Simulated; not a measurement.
# NC2H7, a composed functional: a self-consistent calculation at fixed positions

Program: an electronic-structure code (development build), plane waves with its own PAW datasets. The system is an isolated atom, molecule or cluster in a periodic box.

## Input

Lengths are in Å, energies in eV and positions fractional. Keys for the starting density, mixing and convergence are left out.

```yaml
crystal:
  lattice:
    - [14.345269, 0.0, 0.0]
    - [0.0, 14.973821, 0.0]
    - [0.0, 0.0, 14.527776]
  atoms:
    - { symbol: "N", position: [0.470518563, 0.422265274, 0.546023499] }
    - { symbol: C, position: [0.516504275, 0.507576324, 0.532218967] }
    - { symbol: C, position: [0.472005624, 0.571289777, 0.464000284] }
    - { symbol: H, position: [0.404830251, 0.43097317, 0.585261268] }
    - { symbol: H, position: [0.521923027, 0.387836787, 0.588963239] }
    - { symbol: H, position: [0.595169749, 0.503070176, 0.512983203] }
    - { symbol: H, position: [0.507043676, 0.541200334, 0.6002555] }
    - { symbol: H, position: [0.411472124, 0.595696783, 0.488706499] }
    - { symbol: H, position: [0.510777636, 0.612163213, 0.428951107] }
    - { symbol: H, position: [0.447045133, 0.514584698, 0.3997445] }
kpoints:
  mp_grid: { grid: [1, 1, 1], shift: [0, 0, 0] }
magnetization:
  spin_polarized: false
scf:
  occupations: { method: fermi_dirac }
hamiltonian:
  pseudopotentials: { kind: paw }
  xc: { exchange: pbe, correlation: pbe, exx: { coeff: 0.17 } }
basis:
  ecutwfc: 420
```

## Result

- Free energy: -997.3106 eV per cell, -99.7311 eV per atom (its zero depends on the PAW datasets)
- Valence electrons: 20
- k-points at the start of the run: 1
- Spin: not polarised

Electrons near each atom are the smooth valence density's integral over a sphere (radii in Å: N 1.02, C 1.06, H 0.66). The spheres may overlap, only waves up to 11 Å⁻¹ are summed, and the values aren't ionic charges.

| Atom | Electrons |
|---|---|
| N 1 | 5.32 |
| C 2 | 4.67 |
| C 3 | 4.69 |
| H 4 | 0.82 |
| H 5 | 0.84 |
| H 6 | 0.80 |
| H 7 | 0.87 |
| H 8 | 0.99 |
| H 9 | 1.04 |
| H 10 | 0.67 |

Long-wave Fourier components of the smooth valence density, as its integral over the cell times exp(-iG·r), in electrons:

| h k l | d, Å | Re | Im |
|---|---|---|---|
| 0 1 0 | 14.974 | -17.9 | 0.03 |
| 0 0 1 | 14.528 | -18.5 | 1.80 |
| 1 0 0 | 14.345 | -18.9 | -1.81 |
| 0 1 1 | 10.427 | 18.2 | -1.72 |
| 0 1 -1 | 10.427 | 14.8 | 1.57 |
| 1 1 0 | 10.359 | 16.8 | 1.48 |
| 1 -1 0 | 10.359 | 16.9 | 1.51 |
| 1 0 1 | 10.208 | 17.4 | -0.08 |
| 1 0 -1 | 10.208 | 17.5 | 3.35 |
| 1 1 1 | 8.434 | -17.0 | -0.01 |
| 1 1 -1 | 8.434 | -14.1 | -2.56 |
| 1 -1 1 | 8.434 | -13.9 | 0.46 |
| 1 -1 -1 | 8.434 | -17.3 | -3.24 |
| 0 2 0 | 7.487 | 12.4 | -0.13 |

This state isn't known to be the ground state.
